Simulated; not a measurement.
# SnTl2Li6, r2SCAN: a self-consistent calculation at fixed positions

Program: an electronic-structure code (development build), plane waves with its own PAW datasets. The cell is a known structure type with other elements put in, then strained and with its atoms displaced. It was generated, and needn't be a real material.

## Input

Lengths are in Å, energies in eV and positions fractional. Keys for the starting density, mixing and convergence are left out.

```yaml
crystal:
  lattice:
    - [0.176938, 4.36803, 4.210587]
    - [4.463062, -0.017257, 4.404783]
    - [4.378316, 4.47748, 0.067489]
  atoms:
    - { symbol: Sn, position: [0.006103, 0.998788, 0.005349] }
    - { symbol: Tl, position: [0.238182, 0.254335, 0.25581] }
    - { symbol: Tl, position: [0.752582, 0.757641, 0.749244] }
    - { symbol: Li, position: [0.75406, 0.245097, 0.240617] }
    - { symbol: Li, position: [0.244893, 0.7646, 0.232658] }
    - { symbol: Li, position: [0.245183, 0.757844, 0.749554] }
    - { symbol: Li, position: [0.755007, 0.244008, 0.755752] }
    - { symbol: Li, position: [0.236686, 0.23987, 0.753906] }
    - { symbol: Li, position: [0.763851, 0.760559, 0.241054] }
kpoints:
  mp_grid: { grid: [4, 4, 4], shift: [0.0, 0.0, 0.5] }
magnetization:
  spin_polarized: false
scf:
  occupations: { method: gaussian, width: 0.0156 }
  lower_state_search: "off"
hamiltonian:
  pseudopotentials: { kind: paw }
  xc: r2scan
basis:
  ecutwfc: 500
```

## Result

- Free energy: -30183.0494 eV per cell, -3353.6722 eV per atom (its zero depends on the PAW datasets)
- Energy extrapolated to zero smearing: -30183.0492 eV per cell
- Valence electrons: 58
- k-points at the start of the run: 32
- Spin: not polarised

Electrons near each atom are the smooth valence density's integral over a sphere (radii in Å: Sn 1.40, Tl 1.40, Li 1.40). The spheres may overlap, only waves up to 11 Å⁻¹ are summed, and the values aren't ionic charges.

| Atom | Electrons |
|---|---|
| Sn 1 | 12.91 |
| Tl 2 | 11.29 |
| Tl 3 | 11.29 |
| Li 4 | 3.16 |
| Li 5 | 3.21 |
| Li 6 | 3.04 |
| Li 7 | 2.98 |
| Li 8 | 3.29 |
| Li 9 | 3.22 |

Long-wave Fourier components of the smooth valence density, as its integral over the cell times exp(-iG·r), in electrons:

| h k l | d, Å | Re | Im |
|---|---|---|---|
| 0 1 0 | 5.132 | 12.5 | 0.06 |
| 1 1 1 | 5.104 | 11.7 | -0.70 |
| 0 0 1 | 4.993 | 11.7 | -0.36 |
| 1 0 0 | 4.829 | 12.9 | -0.40 |
| 1 0 1 | 4.429 | -3.72 | -0.98 |
| 0 1 1 | 4.325 | -3.59 | 0.74 |
| 1 1 0 | 4.267 | -3.50 | -0.31 |
| 1 2 1 | 3.135 | 19.3 | -1.55 |
| 1 1 2 | 3.130 | 19.2 | -1.70 |
| 0 1 -1 | 3.120 | 19.2 | 0.19 |
| 1 -1 0 | 3.061 | 18.7 | 0.40 |
| 2 1 1 | 3.028 | 18.5 | -0.78 |
| 1 0 -1 | 2.949 | 18.0 | 0.60 |
| 1 0 2 | 2.679 | 6.61 | -0.83 |

This state isn't known to be the ground state.
